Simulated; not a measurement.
# Ga8Se2Ag4, r2SCAN: a self-consistent calculation at fixed positions

Program: an electronic-structure code (development build), plane waves with its own PAW datasets. The cell is a known structure type with other elements put in, at an estimated volume. It was generated, and needn't be a real material.

## Input

Lengths are in Å, energies in eV and positions fractional. Keys for the starting density, mixing and convergence are left out.

```yaml
crystal:
  lattice:
    - [-3.381111, 5.803484, 0.0]
    - [3.381111, 0.0, 7.261533]
    - [3.381111, 5.803484, 0.0]
  atoms:
    - { symbol: Ga, position: [0.8047, 0.1066, 0.2561] }
    - { symbol: Ga, position: [0.3019, 0.1066, 0.1373] }
    - { symbol: Ga, position: [0.1373, 0.3934, 0.3019] }
    - { symbol: Ga, position: [0.2561, 0.3934, 0.8047] }
    - { symbol: Ga, position: [0.1953, 0.8934, 0.7439] }
    - { symbol: Ga, position: [0.6981, 0.8934, 0.8627] }
    - { symbol: Ga, position: [0.8627, 0.6066, 0.6981] }
    - { symbol: Ga, position: [0.7439, 0.6066, 0.1953] }
    - { symbol: Se, position: [0.125, 0.25, 0.125] }
    - { symbol: Se, position: [0.875, 0.75, 0.875] }
    - { symbol: Ag, position: [0.4475, 0.25, 0.4475] }
    - { symbol: Ag, position: [0.8025, 0.25, 0.8025] }
    - { symbol: Ag, position: [0.5525, 0.75, 0.5525] }
    - { symbol: Ag, position: [0.1975, 0.75, 0.1975] }
kpoints:
  mp_grid: { grid: [4, 3, 4], shift: [0.5, 0.0, 0.5] }
magnetization:
  spin_polarized: false
scf:
  occupations: { method: gaussian, width: 0.0787 }
  lower_state_search: "off"
hamiltonian:
  pseudopotentials: { kind: paw }
  xc: r2scan
basis:
  ecutwfc: 500
```

## Result

- Free energy: -71660.7709 eV per cell, -5118.6265 eV per atom (its zero depends on the PAW datasets)
- Energy extrapolated to zero smearing: -71660.7588 eV per cell
- Valence electrons: 212
- k-points at the start of the run: 16
- Spin: not polarised

Electrons near each atom are the smooth valence density's integral over a sphere (radii in Å: Ga 1.40, Se 1.40, Ag 1.40). The spheres may overlap, only waves up to 11 Å⁻¹ are summed, and the values aren't ionic charges.

| Atom | Electrons |
|---|---|
| Ga 1 | 12.94 |
| Ga 2 | 12.94 |
| Ga 3 | 12.94 |
| Ga 4 | 12.94 |
| Ga 5 | 12.94 |
| Ga 6 | 12.94 |
| Ga 7 | 12.94 |
| Ga 8 | 12.94 |
| Se 9 | 17.91 |
| Se 10 | 17.91 |
| Ag 11 | 18.02 |
| Ag 12 | 18.02 |
| Ag 13 | 18.02 |
| Ag 14 | 18.02 |

Long-wave Fourier components of the smooth valence density, as its integral over the cell times exp(-iG·r), in electrons:

| h k l | d, Å | Re | Im |
|---|---|---|---|
| 0 0 1 | 5.421 | 13.2 | 0.00 |
| 0 1 1 | 5.421 | -13.2 | 0.00 |
| 1 0 0 | 5.421 | 13.2 | 0.00 |
| 1 -1 0 | 5.421 | 13.2 | 0.00 |
| 1 1 1 | 4.534 | -7.84 | 0.00 |
| 1 -1 1 | 4.534 | 7.84 | 0.00 |
| 0 1 -1 | 3.728 | 30.8 | 0.00 |
| 0 2 1 | 3.728 | -30.8 | 0.00 |
| 1 1 0 | 3.728 | -30.8 | 0.00 |
| 1 -2 0 | 3.728 | -30.8 | 0.00 |
| 0 2 0 | 3.631 | -62.6 | 0.00 |
| 1 0 2 | 3.272 | -66.3 | 0.00 |
| 1 1 2 | 3.272 | -66.3 | 0.00 |
| 2 0 1 | 3.272 | -66.3 | 0.00 |

This state isn't known to be the ground state.
